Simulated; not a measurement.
# S2KCo2, r2SCANh: a self-consistent calculation at fixed positions

Program: an electronic-structure code (development build), plane waves with its own PAW datasets. The cell is a known structure type with other elements put in, then strained and with its atoms displaced. It was generated, and needn't be a real material.

## Input

Lengths are in Å, energies in eV and positions fractional. Keys for the starting density, mixing and convergence are left out.

```yaml
crystal:
  lattice:
    - [-0.051084, 3.838677, 0.050395]
    - [3.92896, -0.051084, 0.059551]
    - [1.835818, 1.80653, -6.749408]
  atoms:
    - { symbol: S, position: [0.321441, 0.34902, 0.308634] }
    - { symbol: S, position: [0.638971, 0.615901, 0.711022] }
    - { symbol: K, position: [0.026997, 0.98645, 0.991184] }
    - { symbol: Co, position: [0.759024, 0.218602, 0.495601], spin: 3.0 }
    - { symbol: Co, position: [0.223014, 0.770593, 0.516162], spin: 3.0 }
kpoints:
  mp_grid: { grid: [3, 3, 2], shift: [0, 0, 0] }
magnetization:
  spin_polarized: true
scf:
  occupations: { method: fermi_dirac }
hamiltonian:
  pseudopotentials: { kind: paw }
  xc: r2scanh
basis:
  ecutwfc: 500
```

## Result

The hybrid ran on the mesh above. Its free energy and density were then corrected to a 5×5×3 mesh, by adding the change that an r2SCAN run showed between the two meshes.

- Free energy: -13618.6434 eV per cell, -2723.7287 eV per atom (its zero depends on the PAW datasets)
- Valence electrons: 55
- k-points at the start of the run: 10
- Spin: collinear
- Total spin moment of the cell: about 5.0 μB

Electrons near each atom are the smooth valence density's integral over a sphere (radii in Å: S 1.32, K 1.40, Co 1.39). The spheres may overlap, only waves up to 11 Å⁻¹ are summed, and the values aren't ionic charges. The spin moments are the program's own, from other spheres that don't overlap.

| Atom | Electrons | Spin moment, μB |
|---|---|---|
| S 1 | 5.51 | 0.16 |
| S 2 | 5.48 | 0.14 |
| K 3 | 7.82 | 0.01 |
| Co 4 | 16.55 | 2.27 |
| Co 5 | 16.55 | 2.21 |

Long-wave Fourier components of the smooth valence density, as the integral over the cell of the density times exp(-iG·r), in electrons:

| h k l | d, Å | Re | Im |
|---|---|---|---|
| 0 0 1 | 6.800 | -27.0 | 1.82 |
| 0 1 0 | 3.804 | 5.65 | 0.15 |
| 0 1 1 | 3.742 | -4.09 | 0.66 |
| 1 0 0 | 3.719 | 5.06 | -1.34 |
| 1 0 1 | 3.667 | -0.03 | -0.99 |
| 0 0 2 | 3.400 | 26.5 | -0.69 |
| 0 1 -1 | 3.014 | 7.31 | 0.78 |
| 1 0 -1 | 2.968 | 5.36 | -0.56 |
| 0 1 2 | 2.924 | 16.9 | 0.60 |
| 1 0 2 | 2.891 | 9.02 | -0.27 |
| 1 -1 0 | 2.782 | -14.0 | -1.73 |
| 1 1 1 | 2.708 | -14.7 | -0.61 |
| 1 -1 1 | 2.577 | 26.3 | -1.12 |
| 1 -1 -1 | 2.572 | 24.0 | -0.09 |

This state isn't known to be the ground state. The atoms' spin moments are those before the correction to the finer mesh. A hybrid can settle in a wrong state on a partly filled d or f shell, so these values are doubtful.
